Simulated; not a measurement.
# Pt4Se8Sm4, r2SCAN: a self-consistent calculation at fixed positions

Program: an electronic-structure code (development build), plane waves with its own PAW datasets. The cell is a known structure type with other elements put in, at an estimated volume. It was generated, and needn't be a real material.

## Input

Lengths are in Å, energies in eV and positions fractional. Keys for the starting density, mixing and convergence are left out.

```yaml
crystal:
  lattice:
    - [6.839847, 0.0, 0.0]
    - [0.0, 7.512059, 0.0]
    - [-1.047186, 0.0, 7.088928]
  atoms:
    - { symbol: Pt, position: [0.41213, 0.15632, 0.43792] }
    - { symbol: Pt, position: [0.58787, 0.65632, 0.06208] }
    - { symbol: Pt, position: [0.58787, 0.84368, 0.56208] }
    - { symbol: Pt, position: [0.41213, 0.34368, 0.93792] }
    - { symbol: Se, position: [0.41032, 0.6154, 0.7179] }
    - { symbol: Se, position: [0.58968, 0.1154, 0.7821] }
    - { symbol: Se, position: [0.58968, 0.3846, 0.2821] }
    - { symbol: Se, position: [0.41032, 0.8846, 0.2179] }
    - { symbol: Se, position: [0.078, 0.22796, 0.5] }
    - { symbol: Se, position: [0.922, 0.72796, 0.0] }
    - { symbol: Se, position: [0.922, 0.77204, 0.5] }
    - { symbol: Se, position: [0.078, 0.27204, 0.0] }
    - { symbol: Sm, position: [0.80692, 0.05128, 0.19726] }
    - { symbol: Sm, position: [0.19308, 0.55128, 0.30274] }
    - { symbol: Sm, position: [0.19308, 0.94872, 0.80274] }
    - { symbol: Sm, position: [0.80692, 0.44872, 0.69726] }
kpoints:
  mp_grid: { grid: [3, 3, 3], shift: [0.5, 0.5, 0.5] }
magnetization:
  spin_polarized: false
scf:
  occupations: { method: fermi_dirac }
  lower_state_search: standard
hamiltonian:
  pseudopotentials: { kind: paw }
  xc: r2scan
basis:
  ecutwfc: 500
```

## Result

- Free energy: -127003.5908 eV per cell, -7937.7244 eV per atom (its zero depends on the PAW datasets)
- Energy extrapolated to zero smearing: -127003.1775 eV per cell
- Valence electrons: 264
- k-points at the start of the run: 10
- Spin: not polarised

Electrons near each atom are the smooth valence density's integral over a sphere (radii in Å: Pt 1.40, Se 1.40, Sm 1.40). The spheres may overlap, only waves up to 11 Å⁻¹ are summed, and the values aren't ionic charges.

| Atom | Electrons |
|---|---|
| Pt 1 | 17.09 |
| Pt 2 | 17.09 |
| Pt 3 | 17.09 |
| Pt 4 | 17.09 |
| Se 5 | 15.22 |
| Se 6 | 15.22 |
| Se 7 | 15.22 |
| Se 8 | 15.22 |
| Se 9 | 15.24 |
| Se 10 | 15.24 |
| Se 11 | 15.24 |
| Se 12 | 15.24 |
| Sm 13 | 13.64 |
| Sm 14 | 13.64 |
| Sm 15 | 13.64 |
| Sm 16 | 13.64 |

Long-wave Fourier components of the smooth valence density, as its integral over the cell times exp(-iG·r), in electrons:

| h k l | d, Å | Re | Im |
|---|---|---|---|
| 1 0 0 | 6.766 | -33.5 | 0.00 |
| 0 1 1 | 5.156 | -14.8 | 0.00 |
| 0 1 -1 | 5.156 | -14.8 | 0.00 |
| 1 1 0 | 5.028 | -17.7 | 0.00 |
| 1 -1 0 | 5.028 | 17.7 | 0.00 |
| 1 1 -1 | 4.329 | 4.63 | 0.00 |
| 1 -1 -1 | 4.329 | 4.63 | 0.00 |
| 1 1 1 | 3.906 | 25.6 | 0.00 |
| 1 -1 1 | 3.906 | 25.6 | 0.00 |
| 0 2 0 | 3.756 | -28.4 | 0.00 |
| 0 0 2 | 3.545 | 7.91 | 0.00 |
| 2 0 0 | 3.383 | 38.9 | 0.00 |
| 1 0 -2 | 3.347 | 8.26 | 0.00 |
| 0 2 1 | 3.319 | 6.78 | 0.00 |

This state isn't known to be the ground state.
